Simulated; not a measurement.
# Sn2Ti6, a composed functional: a self-consistent calculation at fixed positions

Program: an electronic-structure code (development build), plane waves with its own PAW datasets. The cell is a known structure type with other elements put in, at an estimated volume. It was generated, and needn't be a real material.

## Input

Lengths are in Å, energies in eV and positions fractional. Keys for the starting density, mixing and convergence are left out.

```yaml
crystal:
  lattice:
    - [5.090233, 0.0, 0.0]
    - [0.0, 5.090233, 0.0]
    - [0.0, 0.0, 5.090233]
  atoms:
    - { symbol: Sn, position: [0.0, 0.0, 0.0] }
    - { symbol: Sn, position: [0.5, 0.5, 0.5] }
    - { symbol: Ti, position: [0.25, 0.0, 0.5] }
    - { symbol: Ti, position: [0.5, 0.75, 0.0] }
    - { symbol: Ti, position: [0.75, 0.0, 0.5] }
    - { symbol: Ti, position: [0.5, 0.25, 0.0] }
    - { symbol: Ti, position: [0.0, 0.5, 0.75] }
    - { symbol: Ti, position: [0.0, 0.5, 0.25] }
kpoints:
  mp_grid: { grid: [2, 2, 2], shift: [0, 0, 0] }
magnetization:
  spin_polarized: false
scf:
  occupations: { method: fermi_dirac }
hamiltonian:
  pseudopotentials: { kind: paw }
  xc: { preset: r2scan0, exx: 0.231 }
basis:
  ecutwfc: 500
```

## Result

The hybrid ran on the mesh above. Its free energy and density were then corrected to a 4×4×4 mesh, by adding the change that an r2SCAN run showed between the two meshes.

- Free energy: -27096.9303 eV per cell, -3387.1163 eV per atom (its zero depends on the PAW datasets)
- Valence electrons: 100
- k-points at the start of the run: 4
- Spin: not polarised

Electrons near each atom are the smooth valence density's integral over a sphere (radii in Å: Sn 1.40, Ti 1.40). The spheres may overlap, only waves up to 11 Å⁻¹ are summed, and the values aren't ionic charges.

| Atom | Electrons |
|---|---|
| Sn 1 | 12.74 |
| Sn 2 | 12.74 |
| Ti 3 | 11.02 |
| Ti 4 | 11.02 |
| Ti 5 | 11.02 |
| Ti 6 | 11.02 |
| Ti 7 | 11.02 |
| Ti 8 | 11.02 |

Long-wave Fourier components of the smooth valence density, as the integral over the cell of the density times exp(-iG·r), in electrons:

| h k l | d, Å | Re | Im |
|---|---|---|---|
| 0 1 1 | 3.599 | 2.22 | 0.00 |
| 0 1 -1 | 3.599 | 2.22 | 0.00 |
| 1 0 1 | 3.599 | 2.22 | 0.00 |
| 1 0 -1 | 3.599 | 2.22 | 0.00 |
| 1 1 0 | 3.599 | 2.22 | 0.00 |
| 1 -1 0 | 3.599 | 2.22 | 0.00 |
| 0 0 2 | 2.545 | 26.5 | 0.00 |
| 0 2 0 | 2.545 | 26.5 | 0.00 |
| 2 0 0 | 2.545 | 26.5 | 0.00 |
| 0 1 2 | 2.276 | 22.0 | 0.00 |
| 0 1 -2 | 2.276 | 22.0 | 0.00 |
| 0 2 1 | 2.276 | -22.0 | 0.00 |
| 0 2 -1 | 2.276 | -22.0 | 0.00 |
| 1 0 2 | 2.276 | -22.0 | 0.00 |

This state isn't known to be the ground state.
